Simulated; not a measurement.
# P, r2SCAN0: a self-consistent calculation at fixed positions

Program: an electronic-structure code (development build), plane waves with its own PAW datasets. The system is an isolated atom, molecule or cluster in a periodic box.

## Input

Lengths are in Å, energies in eV and positions fractional. Keys for the starting density, mixing and convergence are left out.

```yaml
crystal:
  lattice:
    - [8.18758, 0.0, 0.0]
    - [0.0, 8.18758, 0.0]
    - [0.0, 0.0, 8.18758]
  atoms:
    - { symbol: P, position: [0.5, 0.5, 0.5], spin: 3.0 }
kpoints:
  mp_grid: { grid: [1, 1, 1], shift: [0, 0, 0] }
magnetization:
  spin_polarized: true
scf:
  occupations: { method: fermi_dirac }
hamiltonian:
  pseudopotentials: { kind: paw }
  xc: r2scan0
basis:
  ecutwfc: 500
```

## Result

- Free energy: -755.6855 eV per cell, -755.6855 eV per atom (its zero depends on the PAW datasets)
- Valence electrons: 5
- k-points at the start of the run: 1
- Spin: collinear
- Total spin moment of the cell: about 3.0 μB

Electrons near each atom are the smooth valence density's integral over a sphere (radii in Å: P 1.39). The spheres may overlap, only waves up to 11 Å⁻¹ are summed, and the values aren't ionic charges. The spin moments are the program's own, from other spheres that don't overlap.

| Atom | Electrons | Spin moment, μB |
|---|---|---|
| P 1 | 3.74 | 3.00 |

Long-wave Fourier components of the smooth valence density, as its integral over the cell times exp(-iG·r), in electrons:

| h k l | d, Å | Re | Im |
|---|---|---|---|
| 0 0 1 | 8.188 | -4.30 | 0.00 |
| 0 1 0 | 8.188 | -4.30 | 0.00 |
| 1 0 0 | 8.188 | -4.30 | 0.00 |
| 0 1 1 | 5.790 | 3.71 | 0.00 |
| 0 1 -1 | 5.790 | 3.71 | 0.00 |
| 1 0 1 | 5.790 | 3.71 | 0.00 |
| 1 0 -1 | 5.790 | 3.71 | 0.00 |
| 1 1 0 | 5.790 | 3.71 | 0.00 |
| 1 -1 0 | 5.790 | 3.71 | 0.00 |
| 1 1 1 | 4.727 | -3.20 | 0.00 |
| 1 1 -1 | 4.727 | -3.20 | 0.00 |
| 1 -1 1 | 4.727 | -3.20 | 0.00 |
| 1 -1 -1 | 4.727 | -3.20 | 0.00 |
| 0 0 2 | 4.094 | 2.77 | 0.00 |

This state isn't known to be the ground state.
